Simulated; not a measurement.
# In2Ba2As2, a composed functional: a self-consistent calculation at fixed positions

Program: an electronic-structure code (development build), plane waves with its own PAW datasets. The cell is a known structure type with other elements put in, at an estimated volume. It was generated, and needn't be a real material.

## Input

Lengths are in Å, energies in eV and positions fractional. Keys for the starting density, mixing and convergence are left out.

```yaml
crystal:
  lattice:
    - [4.726341, 0.0, 0.0]
    - [-2.363171, 4.093135, 0.0]
    - [0.0, 0.0, 9.259486]
  atoms:
    - { symbol: In, position: [0.0, 0.0, 0.0] }
    - { symbol: In, position: [0.0, 0.0, 0.5] }
    - { symbol: Ba, position: [0.3333, 0.6667, 0.25] }
    - { symbol: Ba, position: [0.6666, 0.3333, 0.75] }
    - { symbol: As, position: [0.3333, 0.6667, 0.75] }
    - { symbol: As, position: [0.6666, 0.3333, 0.25] }
kpoints:
  mp_grid: { grid: [5, 5, 2], shift: [0.0, 0.0, 0.0] }
magnetization:
  spin_polarized: false
scf:
  occupations: { method: fermi_dirac }
  lower_state_search: "off"
hamiltonian:
  pseudopotentials: { kind: paw }
  xc: { exchange: b88, correlation: none }
basis:
  ecutwfc: 420
```

## Result

- Free energy: -32516.0368 eV per cell, -5419.3395 eV per atom (its zero depends on the PAW datasets)
- Energy extrapolated to zero smearing: -32516.0044 eV per cell
- Valence electrons: 76
- k-points at the start of the run: 18
- Spin: not polarised

Electrons near each atom are the smooth valence density's integral over a sphere (radii in Å: In 1.40, Ba 1.40, As 1.40). The spheres may overlap, only waves up to 11 Å⁻¹ are summed, and the values aren't ionic charges.

| Atom | Electrons |
|---|---|
| In 1 | 11.35 |
| In 2 | 11.35 |
| Ba 3 | 7.63 |
| Ba 4 | 7.63 |
| As 5 | 14.22 |
| As 6 | 14.22 |

Long-wave Fourier components of the smooth valence density, as its integral over the cell times exp(-iG·r), in electrons:

| h k l | d, Å | Re | Im |
|---|---|---|---|
| 0 0 2 | 4.630 | -17.5 | 0.00 |
| 0 1 0 | 4.093 | 1.48 | 0.00 |
| 1 -1 0 | 4.093 | 1.47 | -0.01 |
| 1 0 0 | 4.093 | 1.47 | -0.01 |
| 0 1 1 | 3.744 | -11.7 | 0.00 |
| 0 1 -1 | 3.744 | 11.7 | 0.00 |
| 1 -1 1 | 3.744 | -11.7 | 0.00 |
| 1 -1 -1 | 3.744 | 11.7 | 0.00 |
| 1 0 1 | 3.744 | 11.7 | 0.00 |
| 1 0 -1 | 3.744 | -11.7 | 0.00 |
| 0 1 2 | 3.067 | 29.2 | 0.00 |
| 0 1 -2 | 3.067 | 29.2 | 0.00 |
| 1 0 2 | 3.067 | 29.2 | 0.00 |
| 1 0 -2 | 3.067 | 29.2 | 0.00 |

This state isn't known to be the ground state.
